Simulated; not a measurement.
# B3La3Pt6, RPBE: a self-consistent calculation at fixed positions

Program: an electronic-structure code (development build), plane waves with its own PAW datasets. The cell is a slab in vacuum. It was generated, and needn't be a real material.

## Input

Lengths are in Å, energies in eV and positions fractional. Keys for the starting density, mixing and convergence are left out.

```yaml
crystal:
  lattice:
    - [5.741223, 0.0, 0.0]
    - [0.148055, -8.025547, 0.0]
    - [0.0, 0.0, 20.87750369]
  atoms:
    - { symbol: B, position: [0.443503, 0.489488, 0.59054333] }
    - { symbol: B, position: [0.696882, 0.165976, 0.47655534] }
    - { symbol: B, position: [0.950283, 0.822639, 0.59056689] }
    - { symbol: La, position: [0.445046, 0.99412, 0.5928632] }
    - { symbol: La, position: [0.695013, 0.662413, 0.47549166] }
    - { symbol: La, position: [0.941275, 0.322074, 0.5905077] }
    - { symbol: Pt, position: [0.425595, 0.998291, 0.44154352] }
    - { symbol: Pt, position: [0.200239, 0.659015, 0.4071368] }
    - { symbol: Pt, position: [0.973976, 0.334765, 0.43911102] }
    - { symbol: Pt, position: [0.979595, 0.995196, 0.51198265] }
    - { symbol: Pt, position: [0.195825, 0.661957, 0.54509582] }
    - { symbol: Pt, position: [0.417944, 0.323728, 0.51245961] }
kpoints:
  mp_grid: { grid: [3, 3, 1], shift: [0.5, 0.5, 0.0] }
magnetization:
  spin_polarized: false
scf:
  occupations: { method: fermi_dirac }
  lower_state_search: "off"
hamiltonian:
  pseudopotentials: { kind: paw }
  xc: rpbe
efield:
  axis: 3
  dipole_correction: true
basis:
  ecutwfc: 420
```

## Result

- Free energy: -94471.3899 eV per cell, -7872.6158 eV per atom (its zero depends on the PAW datasets)
- Energy extrapolated to zero smearing: -94471.2479 eV per cell
- Valence electrons: 150
- k-points at the start of the run: 5
- Spin: not polarised

Electrons near each atom are the smooth valence density's integral over a sphere (radii in Å: B 1.15, La 1.40, Pt 1.40). The spheres may overlap, only waves up to 11 Å⁻¹ are summed, and the values aren't ionic charges.

| Atom | Electrons |
|---|---|
| B 1 | 2.55 |
| B 2 | 2.76 |
| B 3 | 2.56 |
| La 4 | 8.14 |
| La 5 | 8.15 |
| La 6 | 8.15 |
| Pt 7 | 16.80 |
| Pt 8 | 16.71 |
| Pt 9 | 16.77 |
| Pt 10 | 16.97 |
| Pt 11 | 17.02 |
| Pt 12 | 17.02 |

Long-wave Fourier components of the smooth valence density, as the integral over the cell of the density times exp(-iG·r), in electrons:

| h k l | d, Å | Re | Im |
|---|---|---|---|
| 0 0 1 | 20.878 | -137 | -2.46 |
| 0 0 2 | 10.439 | 103 | 5.42 |
| 0 1 0 | 8.025 | -0.24 | -0.44 |
| 0 1 1 | 7.491 | 2.72 | 4.29 |
| 0 1 -1 | 7.491 | -3.76 | -1.32 |
| 0 0 3 | 6.959 | -60.5 | -8.15 |
| 0 1 2 | 6.362 | -1.29 | -7.79 |
| 0 1 -2 | 6.362 | 6.34 | -0.61 |
| 1 0 0 | 5.740 | 9.82 | -29.8 |
| 1 0 1 | 5.535 | -12.4 | 25.0 |
| 1 0 -1 | 5.535 | -4.96 | 27.8 |
| 0 1 3 | 5.258 | -4.30 | 8.98 |
| 0 1 -3 | 5.258 | -5.71 | 5.87 |
| 0 0 4 | 5.219 | 22.0 | 8.97 |

This state isn't known to be the ground state.
